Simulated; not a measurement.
# FBe, r2SCAN: a self-consistent calculation at fixed positions

Program: an electronic-structure code (development build), plane waves with its own PAW datasets. The cell is a known structure type with other elements put in, then strained and with its atoms displaced. It was generated, and needn't be a real material.

## Input

Lengths are in Å, energies in eV and positions fractional. Keys for the starting density, mixing and convergence are left out.

```yaml
crystal:
  lattice:
    - [0.017627, 2.148892, 2.024469]
    - [1.964086, 0.098704, 1.943392]
    - [2.102187, 2.205916, -0.039397]
  atoms:
    - { symbol: F, position: [0.032043, 0.976502, 0.121969] }
    - { symbol: Be, position: [0.490372, 0.575787, 0.472654] }
kpoints:
  mp_grid: { grid: [7, 8, 7], shift: [0.5, 0.0, 0.0] }
magnetization:
  spin_polarized: false
scf:
  occupations: { method: gaussian, width: 0.182 }
  lower_state_search: "off"
hamiltonian:
  pseudopotentials: { kind: paw }
  xc: r2scan
basis:
  ecutwfc: 500
```

## Result

- Free energy: -901.3507 eV per cell, -450.6754 eV per atom (its zero depends on the PAW datasets)
- Energy extrapolated to zero smearing: -901.3442 eV per cell
- Valence electrons: 9
- k-points at the start of the run: 197
- Spin: not polarised

Electrons near each atom are the smooth valence density's integral over a sphere (radii in Å: F 0.96, Be 1.31). The spheres may overlap, only waves up to 11 Å⁻¹ are summed, and the values aren't ionic charges.

| Atom | Electrons |
|---|---|
| F 1 | 6.78 |
| Be 2 | 2.16 |

Long-wave Fourier components of the smooth valence density, as its integral over the cell times exp(-iG·r), in electrons:

| h k l | d, Å | Re | Im |
|---|---|---|---|
| 0 0 1 | 2.456 | 3.23 | -3.31 |
| 1 1 1 | 2.389 | 3.04 | -3.37 |
| 1 0 0 | 2.371 | 4.40 | -0.94 |
| 0 1 0 | 2.244 | 4.34 | 0.69 |
| 1 0 1 | 2.123 | 2.41 | -3.48 |
| 0 1 1 | 2.017 | 3.28 | -2.34 |
| 1 1 0 | 2.001 | 3.99 | -0.21 |
| 1 1 2 | 1.521 | -0.10 | -2.73 |
| 2 1 1 | 1.473 | 1.29 | -2.19 |
| 1 0 -1 | 1.466 | 2.14 | 1.39 |
| 0 1 -1 | 1.439 | 1.45 | 1.98 |
| 1 -1 0 | 1.410 | 2.17 | -0.84 |
| 1 2 1 | 1.379 | 1.75 | -1.39 |
| 2 1 2 | 1.296 | -0.36 | -1.95 |

This state isn't known to be the ground state.
